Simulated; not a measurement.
# In2F6, PBE: a self-consistent calculation at fixed positions

Program: an electronic-structure code (development build), plane waves with its own PAW datasets. The cell is a known structure type with other elements put in, then strained and with its atoms displaced. It was generated, and needn't be a real material.

## Input

Lengths are in Å, energies in eV and positions fractional. Keys for the starting density, mixing and convergence are left out.

```yaml
crystal:
  lattice:
    - [0.074657, 4.116225, 4.166095]
    - [4.202136, 0.006357, 4.234395]
    - [4.206083, 4.188472, 0.00241]
  atoms:
    - { symbol: In, position: [0.994089, 0.014836, 0.003257] }
    - { symbol: In, position: [0.48508, 0.518482, 0.496966] }
    - { symbol: F, position: [0.728038, 0.276578, 0.273242] }
    - { symbol: F, position: [0.266755, 0.7339, 0.266723] }
    - { symbol: F, position: [0.300882, 0.709168, 0.720402] }
    - { symbol: F, position: [0.732137, 0.286608, 0.713332] }
    - { symbol: F, position: [0.282344, 0.279713, 0.732478] }
    - { symbol: F, position: [0.718659, 0.727777, 0.275758] }
kpoints:
  mp_grid: { grid: [4, 4, 4], shift: [0.5, 0.5, 0.0] }
magnetization:
  spin_polarized: false
scf:
  occupations: { method: fermi_dirac }
  lower_state_search: "off"
hamiltonian:
  pseudopotentials: { kind: paw }
  xc: pbe
basis:
  ecutwfc: 420
```

## Result

- Free energy: -16044.3803 eV per cell, -2005.5475 eV per atom (its zero depends on the PAW datasets)
- Energy extrapolated to zero smearing: -16044.3803 eV per cell
- Valence electrons: 68
- k-points at the start of the run: 32
- Spin: not polarised

Electrons near each atom are the smooth valence density's integral over a sphere (radii in Å: In 1.40, F 0.96). The spheres may overlap, only waves up to 11 Å⁻¹ are summed, and the values aren't ionic charges.

| Atom | Electrons |
|---|---|
| In 1 | 10.96 |
| In 2 | 13.44 |
| F 3 | 6.74 |
| F 4 | 6.78 |
| F 5 | 6.85 |
| F 6 | 6.74 |
| F 7 | 6.77 |
| F 8 | 6.77 |

Long-wave Fourier components of the smooth valence density, as its integral over the cell times exp(-iG·r), in electrons:

| h k l | d, Å | Re | Im |
|---|---|---|---|
| 1 1 1 | 4.849 | -6.41 | -0.49 |
| 0 0 1 | 4.845 | -6.16 | -0.51 |
| 0 1 0 | 4.838 | -7.05 | 0.29 |
| 1 0 0 | 4.734 | -6.95 | -0.26 |
| 1 1 0 | 4.198 | 31.7 | -1.75 |
| 0 1 1 | 4.166 | 31.6 | -3.33 |
| 1 0 1 | 4.148 | 31.1 | -0.86 |
| 1 2 1 | 2.983 | 5.19 | -2.26 |
| 0 1 -1 | 2.975 | 4.89 | 0.01 |
| 1 1 2 | 2.968 | 4.68 | -2.07 |
| 1 0 -1 | 2.932 | 5.18 | 1.22 |
| 2 1 1 | 2.927 | 4.86 | -0.38 |
| 1 -1 0 | 2.912 | 5.04 | 3.35 |
| 1 2 0 | 2.546 | 0.87 | -0.02 |

This state isn't known to be the ground state.
